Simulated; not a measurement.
# Ag2Si2O6, a composed functional: a self-consistent calculation at fixed positions

Program: an electronic-structure code (development build), plane waves with its own PAW datasets. The cell is a known structure type with other elements put in, then strained and with its atoms displaced. It was generated, and needn't be a real material.

## Input

Lengths are in Å, energies in eV and positions fractional. Keys for the starting density, mixing and convergence are left out.

```yaml
crystal:
  lattice:
    - [5.187566, -0.019621, -0.00137]
    - [-2.610775, 4.455078, -0.044968]
    - [-2.600751, 1.441375, 4.977304]
  atoms:
    - { symbol: Ag, position: [0.376989, 0.637725, 0.072387] }
    - { symbol: Ag, position: [0.61374, 0.358241, 0.883904] }
    - { symbol: Si, position: [0.196113, 0.836124, 0.494042] }
    - { symbol: Si, position: [0.801495, 0.097688, 0.572991] }
    - { symbol: O, position: [0.553336, 0.775782, 0.727052] }
    - { symbol: O, position: [0.226659, 0.09953, 0.730974] }
    - { symbol: O, position: [0.916155, 0.435567, 0.690514] }
    - { symbol: O, position: [0.421475, 0.173338, 0.273116] }
    - { symbol: O, position: [0.841853, 0.980189, 0.295998] }
    - { symbol: O, position: [0.127655, 0.624307, 0.304338] }
kpoints:
  mp_grid: { grid: [4, 4, 4], shift: [0.0, 0.5, 0.5] }
magnetization:
  spin_polarized: false
scf:
  occupations: { method: methfessel_paxton, width: 0.2064 }
  lower_state_search: "off"
hamiltonian:
  pseudopotentials: { kind: paw }
  xc: { exchange: pbe, correlation: pbe }
basis:
  ecutwfc: 420
```

## Result

- Free energy: -19852.1391 eV per cell, -1985.2139 eV per atom (its zero depends on the PAW datasets)
- Energy extrapolated to zero smearing: -19852.1363 eV per cell
- Valence electrons: 82
- k-points at the start of the run: 32
- Spin: not polarised

Electrons near each atom are the smooth valence density's integral over a sphere (radii in Å: Ag 1.40, Si 1.40, O 0.95). The spheres may overlap, only waves up to 11 Å⁻¹ are summed, and the values aren't ionic charges.

| Atom | Electrons |
|---|---|
| Ag 1 | 17.95 |
| Ag 2 | 18.48 |
| Si 3 | 5.05 |
| Si 4 | 4.56 |
| O 5 | 5.89 |
| O 6 | 5.70 |
| O 7 | 5.68 |
| O 8 | 5.65 |
| O 9 | 5.55 |
| O 10 | 5.68 |

Long-wave Fourier components of the smooth valence density, as its integral over the cell times exp(-iG·r), in electrons:

| h k l | d, Å | Re | Im |
|---|---|---|---|
| 0 0 1 | 4.991 | 14.5 | 4.46 |
| 1 -1 -1 | 4.294 | -11.5 | 0.46 |
| 0 1 0 | 4.285 | -12.8 | 0.05 |
| 1 0 0 | 4.267 | -18.9 | -3.40 |
| 1 -1 0 | 3.870 | -5.34 | -0.05 |
| 1 0 -1 | 3.853 | -8.45 | 1.95 |
| 0 1 1 | 3.788 | -4.31 | -3.96 |
| 0 1 -1 | 2.892 | -23.5 | 4.82 |
| 1 -1 -2 | 2.863 | -22.4 | 5.48 |
| 1 0 1 | 2.854 | -27.1 | -5.31 |
| 2 -1 -1 | 2.594 | 7.36 | -1.12 |
| 1 -2 -1 | 2.581 | 13.2 | -6.59 |
| 1 1 0 | 2.564 | 15.3 | 0.61 |
| 1 -1 1 | 2.503 | 11.2 | 2.27 |

This state isn't known to be the ground state.
